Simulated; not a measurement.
# Eu2Co2Mn6, PBE +U: a self-consistent calculation at fixed positions

Program: an electronic-structure code (development build), plane waves with its own PAW datasets. The cell is a known structure type with other elements put in, at an estimated volume. It was generated, and needn't be a real material.

## Input

Lengths are in Å, energies in eV and positions fractional. Keys for the starting density, mixing and convergence are left out.

```yaml
crystal:
  lattice:
    - [4.04816241, 4.04816241, 0.0]
    - [-4.04816241, 4.04816241, 0.0]
    - [2.02408171, 2.02408171, -5.08042523]
  atoms:
    - { symbol: Eu, position: [0.1352, 0.0, 0.7296], spin: 7.0 }
    - { symbol: Eu, position: [0.6352, 0.5, 0.7296], spin: 7.0 }
    - { symbol: Co, position: [0.02181, 0.5, 0.95638], spin: 3.0 }
    - { symbol: Co, position: [0.52181, 0.0, 0.95638], spin: 3.0 }
    - { symbol: Mn, position: [0.134, 0.75, 0.232], spin: 4.5 }
    - { symbol: Mn, position: [0.634, 0.25, 0.232], spin: 4.5 }
    - { symbol: Mn, position: [0.134, 0.25, 0.232], spin: 4.5 }
    - { symbol: Mn, position: [0.634, 0.75, 0.232], spin: 4.5 }
    - { symbol: Mn, position: [0.25099, 0.5, 0.49802], spin: 4.5 }
    - { symbol: Mn, position: [0.75099, 0.0, 0.49802], spin: 4.5 }
kpoints:
  mp_grid: { grid: [4, 3, 4], shift: [0.0, 0.5, 0.0] }
magnetization:
  spin_polarized: true
scf:
  occupations: { method: fermi_dirac }
hamiltonian:
  pseudopotentials: { kind: paw }
  xc: pbe
  hubbard:
    projectors: all-electron-ortho-atomic
    sites:
      - { species: Co, l: d, u_eff: 5.86 }
      - { species: Mn, l: d, u_eff: 2.0 }
basis:
  ecutwfc: 420
```

## Result

- Free energy: -51161.8744 eV per cell, -5116.1874 eV per atom (its zero depends on the PAW datasets)
- Energy extrapolated to zero smearing: -51161.6670 eV per cell
- Valence electrons: 158
- k-points at the start of the run: 26 (the crystal's symmetry wasn't imposed)
- Spin: collinear
- Total spin moment of the cell: about 20.0 μB

Electrons near each atom are the smooth valence density's integral over a sphere (radii in Å: Eu 1.40, Co 1.39, Mn 1.40). The spheres may overlap, only waves up to 11 Å⁻¹ are summed, and the values aren't ionic charges. The spin moments are the program's own, from other spheres that don't overlap.

| Atom | Electrons | Spin moment, μB |
|---|---|---|
| Eu 1 | 14.91 | 6.67 |
| Eu 2 | 14.91 | 6.67 |
| Co 3 | 16.79 | -1.65 |
| Co 4 | 16.79 | -1.65 |
| Mn 5 | 14.46 | 3.65 |
| Mn 6 | 14.46 | 3.65 |
| Mn 7 | 14.45 | 3.66 |
| Mn 8 | 14.45 | 3.66 |
| Mn 9 | 14.71 | -3.00 |
| Mn 10 | 14.71 | -3.00 |

Long-wave Fourier components of the smooth valence density, as its integral over the cell times exp(-iG·r), in electrons:

| h k l | d, Å | Re | Im |
|---|---|---|---|
| 0 0 1 | 5.080 | 5.51 | -16.7 |
| 1 1 1 | 3.761 | -12.2 | -9.96 |
| 1 -1 1 | 3.761 | -12.2 | -9.87 |
| 1 1 0 | 3.761 | -12.2 | 9.96 |
| 1 -1 0 | 3.761 | -12.2 | 9.87 |
| 0 2 0 | 2.862 | 23.1 | 0.00 |
| 2 0 1 | 2.862 | 23.1 | 0.00 |
| 1 1 2 | 2.598 | -35.6 | 18.9 |
| 1 -1 2 | 2.598 | -35.7 | 18.9 |
| 1 1 -1 | 2.598 | -35.6 | -18.9 |
| 1 -1 -1 | 2.598 | -35.7 | -18.9 |
| 0 0 2 | 2.540 | -14.1 | 0.07 |
| 2 0 2 | 2.494 | -2.54 | 57.8 |
| 0 2 1 | 2.494 | -2.54 | 57.8 |

This state isn't known to be the ground state.
